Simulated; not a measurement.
# SbCl6Rb2, PBE: a self-consistent calculation at fixed positions

Program: an electronic-structure code (development build), plane waves with its own PAW datasets. The cell is strained, with displaced atoms. It was generated, and needn't be a real material.

## Input

Lengths are in Å, energies in eV and positions fractional. Keys for the starting density, mixing and convergence are left out.

```yaml
crystal:
  lattice:
    - [-0.021831, 4.937106, 5.19774]
    - [5.513973, -0.047489, 5.223399]
    - [5.416466, 4.865257, 0.050018]
  atoms:
    - { symbol: Sb, position: [0.974821, 0.004524, 0.994284] }
    - { symbol: Cl, position: [0.778153, 0.261683, 0.204431] }
    - { symbol: Cl, position: [0.247458, 0.796456, 0.221986] }
    - { symbol: Cl, position: [0.221669, 0.786926, 0.769239] }
    - { symbol: Cl, position: [0.788813, 0.23716, 0.752316] }
    - { symbol: Cl, position: [0.238437, 0.285224, 0.738702] }
    - { symbol: Cl, position: [0.772412, 0.763059, 0.255219] }
    - { symbol: Rb, position: [0.196238, 0.252726, 0.288658] }
    - { symbol: Rb, position: [0.767353, 0.752781, 0.740637] }
kpoints:
  mp_grid: { grid: [3, 3, 3], shift: [0.5, 0.5, 0.5] }
magnetization:
  spin_polarized: false
scf:
  occupations: { method: methfessel_paxton, width: 0.0169 }
  lower_state_search: "off"
hamiltonian:
  pseudopotentials: { kind: paw }
  xc: pbe
basis:
  ecutwfc: 420
```

## Result

- Free energy: -19506.6292 eV per cell, -2167.4032 eV per atom (its zero depends on the PAW datasets)
- Energy extrapolated to zero smearing: -19506.6292 eV per cell
- Valence electrons: 75
- k-points at the start of the run: 14
- Spin: not polarised

Electrons near each atom are the smooth valence density's integral over a sphere (radii in Å: Sb 1.40, Cl 1.28, Rb 1.40). The spheres may overlap, only waves up to 11 Å⁻¹ are summed, and the values aren't ionic charges.

| Atom | Electrons |
|---|---|
| Sb 1 | 13.36 |
| Cl 2 | 6.20 |
| Cl 3 | 6.21 |
| Cl 4 | 6.24 |
| Cl 5 | 6.41 |
| Cl 6 | 6.16 |
| Cl 7 | 6.27 |
| Rb 8 | 7.44 |
| Rb 9 | 7.43 |

Long-wave Fourier components of the smooth valence density, as its integral over the cell times exp(-iG·r), in electrons:

| h k l | d, Å | Re | Im |
|---|---|---|---|
| 0 1 0 | 6.044 | 14.9 | -0.72 |
| 1 0 0 | 6.011 | 20.4 | 1.84 |
| 1 1 1 | 5.973 | 14.0 | 1.36 |
| 0 0 1 | 5.900 | 13.3 | 0.91 |
| 0 1 1 | 5.475 | 10.8 | 0.51 |
| 1 1 0 | 5.185 | 10.0 | -1.75 |
| 1 0 1 | 4.924 | 9.89 | 3.10 |
| 1 2 1 | 3.792 | 12.0 | 4.00 |
| 1 0 -1 | 3.738 | 11.1 | 2.71 |
| 1 -1 0 | 3.704 | 11.7 | 3.00 |
| 1 1 2 | 3.620 | 11.4 | 0.24 |
| 2 1 1 | 3.580 | 11.0 | 7.59 |
| 0 1 -1 | 3.562 | 11.4 | 1.13 |
| 0 2 1 | 3.284 | 9.50 | 0.17 |

This state isn't known to be the ground state.
